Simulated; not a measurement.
# Y2BaNiO5, PBE +U: a self-consistent calculation at fixed positions

Program: an electronic-structure code (development build), plane waves with its own PAW datasets. The cell is strained, with displaced atoms. It was generated, and needn't be a real material.

## Input

Lengths are in Å, energies in eV and positions fractional. Keys for the starting density, mixing and convergence are left out.

```yaml
crystal:
  lattice:
    - [-0.000853, 5.765967, -0.007327]
    - [3.772868, -0.000557, -0.005552]
    - [1.894379, 2.889915, -5.663516]
  atoms:
    - { symbol: "Y", position: [0.709242, 0.222623, 0.631373] }
    - { symbol: "Y", position: [0.336848, 0.828344, 0.406932] }
    - { symbol: Ba, position: [0.035395, 0.982233, 0.005189] }
    - { symbol: Ni, position: [0.486816, 0.469369, 0.015755], spin: 2.0 }
    - { symbol: O, position: [0.115433, 0.286825, 0.319241] }
    - { symbol: O, position: [0.565181, 0.373477, 0.299354] }
    - { symbol: O, position: [0.902583, 0.595953, 0.719267] }
    - { symbol: O, position: [0.392438, 0.695667, 0.685282] }
    - { symbol: O, position: [0.542561, 0.98371, 0.999091] }
kpoints:
  mp_grid: { grid: [4, 5, 3], shift: [0.5, 0.5, 0.5] }
magnetization:
  spin_polarized: true
scf:
  occupations: { method: fermi_dirac }
hamiltonian:
  pseudopotentials: { kind: paw }
  xc: pbe
  hubbard:
    sites: [{ species: Ni, l: d, u_eff: 2.54 }]
    projectors: all-electron-ortho-atomic
basis:
  ecutwfc: 420
```

## Result

- Free energy: -22333.1659 eV per cell, -2481.4629 eV per atom (its zero depends on the PAW datasets)
- Energy extrapolated to zero smearing: -22333.1657 eV per cell
- Valence electrons: 80
- k-points at the start of the run: 30
- Spin: collinear
- Total spin moment of the cell: about 2.0 μB

Electrons near each atom are the smooth valence density's integral over a sphere (radii in Å: Y 1.40, Ba 1.40, Ni 1.38, O 0.95). The spheres may overlap, only waves up to 11 Å⁻¹ are summed, and the values aren't ionic charges. The spin moments are the program's own, from other spheres that don't overlap.

| Atom | Electrons | Spin moment, μB |
|---|---|---|
| Y 1 | 9.13 | 0.01 |
| Y 2 | 9.46 | 0.00 |
| Ba 3 | 7.39 | 0.00 |
| Ni 4 | 17.98 | 1.49 |
| O 5 | 5.67 | 0.08 |
| O 6 | 5.70 | 0.10 |
| O 7 | 5.66 | 0.08 |
| O 8 | 5.74 | 0.06 |
| O 9 | 5.83 | 0.08 |

Eigenvalues of the Hubbard occupation matrices (spin up; spin down):

- Ni 4 3d: 0.98 0.99 0.99 0.99 1.00; 0.23 0.25 0.98 0.98 0.99

Long-wave Fourier components of the smooth valence density, as its integral over the cell times exp(-iG·r), in electrons:

| h k l | d, Å | Re | Im |
|---|---|---|---|
| 0 0 1 | 5.657 | 8.61 | -0.06 |
| 1 0 1 | 5.143 | -20.3 | 4.60 |
| 1 0 0 | 5.132 | -21.9 | -2.20 |
| 0 1 1 | 3.582 | -12.5 | -2.26 |
| 0 1 0 | 3.576 | -11.2 | -3.30 |
| 1 0 2 | 3.160 | -5.43 | -0.55 |
| 1 -1 0 | 3.158 | 2.28 | -1.44 |
| 1 1 1 | 3.157 | 3.47 | 7.23 |
| 1 0 -1 | 3.152 | -2.75 | -2.06 |
| 2 0 1 | 2.883 | 12.0 | -7.52 |
| 0 0 2 | 2.829 | 8.36 | -1.96 |
| 1 1 2 | 2.761 | 17.7 | -2.15 |
| 1 -1 -1 | 2.758 | 18.3 | 6.37 |
| 1 -1 1 | 2.756 | 18.4 | -10.3 |

This state isn't known to be the ground state.
